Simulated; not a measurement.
# Sb4Ce4Te4Cl, PBE: a self-consistent calculation at fixed positions

Program: an electronic-structure code (development build), plane waves with its own PAW datasets. The cell is a crystal's, with a point defect. It was generated, and needn't be a real material.

## Input

Lengths are in Å, energies in eV and positions fractional. Keys for the starting density, mixing and convergence are left out.

```yaml
crystal:
  lattice:
    - [19.603995, -0.004408, -0.006369]
    - [-0.001007, 4.476256, 0.000267]
    - [-0.00146, 0.000268, 4.49436]
  atoms:
    - { symbol: Sb, position: [0.502264, 0.752112, 0.258646] }
    - { symbol: Sb, position: [0.993982, 0.239085, 0.764304] }
    - { symbol: Sb, position: [0.998739, 0.736637, 0.277208] }
    - { symbol: Sb, position: [0.499088, 0.249322, 0.762978] }
    - { symbol: Ce, position: [0.359737, 0.238291, 0.250855] }
    - { symbol: Ce, position: [0.145165, 0.764532, 0.784313] }
    - { symbol: Ce, position: [0.86056, 0.23703, 0.222583] }
    - { symbol: Ce, position: [0.637104, 0.773983, 0.720928] }
    - { symbol: Te, position: [0.183356, 0.236726, 0.266686] }
    - { symbol: Te, position: [0.309652, 0.741071, 0.756782] }
    - { symbol: Te, position: [0.684757, 0.274183, 0.249552] }
    - { symbol: Te, position: [0.813258, 0.742607, 0.739928] }
    - { symbol: Cl, position: [0.067253, 0.229488, 0.195153] }
kpoints:
  mp_grid: { grid: [1, 4, 4], shift: [0.0, 0.5, 0.0] }
magnetization:
  spin_polarized: false
scf:
  occupations: { method: fermi_dirac }
  lower_state_search: "off"
hamiltonian:
  pseudopotentials: { kind: paw }
  xc: pbe
basis:
  ecutwfc: 420
```

## Result

- Free energy: -81248.3010 eV per cell, -6249.8693 eV per atom (its zero depends on the PAW datasets)
- Energy extrapolated to zero smearing: -81247.7387 eV per cell
- Valence electrons: 179
- k-points at the start of the run: 8
- Spin: not polarised

Electrons near each atom are the smooth valence density's integral over a sphere (radii in Å: Sb 1.40, Ce 1.40, Te 1.40, Cl 1.28). The spheres may overlap, only waves up to 11 Å⁻¹ are summed, and the values aren't ionic charges.

| Atom | Electrons |
|---|---|
| Sb 1 | 13.03 |
| Sb 2 | 13.16 |
| Sb 3 | 13.12 |
| Sb 4 | 13.03 |
| Ce 5 | 9.22 |
| Ce 6 | 9.29 |
| Ce 7 | 9.24 |
| Ce 8 | 9.22 |
| Te 9 | 14.32 |
| Te 10 | 14.18 |
| Te 11 | 14.16 |
| Te 12 | 14.15 |
| Cl 13 | 6.59 |

Long-wave Fourier components of the smooth valence density, as its integral over the cell times exp(-iG·r), in electrons:

| h k l | d, Å | Re | Im |
|---|---|---|---|
| 1 0 0 | 19.604 | 6.29 | -2.49 |
| 2 0 0 | 9.802 | 10.4 | -4.88 |
| 3 0 0 | 6.535 | 0.62 | -1.61 |
| 4 0 0 | 4.901 | 16.0 | -3.11 |
| 0 0 1 | 4.494 | 1.06 | -4.72 |
| 0 1 0 | 4.476 | 1.54 | -4.80 |
| 1 0 -1 | 4.381 | 3.59 | 2.24 |
| 1 0 1 | 4.380 | 0.31 | -6.11 |
| 1 -1 0 | 4.364 | 2.63 | 2.15 |
| 1 1 0 | 4.364 | -0.39 | -6.97 |
| 2 0 -1 | 4.086 | 12.8 | 4.59 |
| 2 0 1 | 4.084 | -10.7 | -3.51 |
| 2 -1 0 | 4.072 | 10.8 | 3.07 |
| 2 1 0 | 4.071 | -8.07 | -5.60 |

This state isn't known to be the ground state.
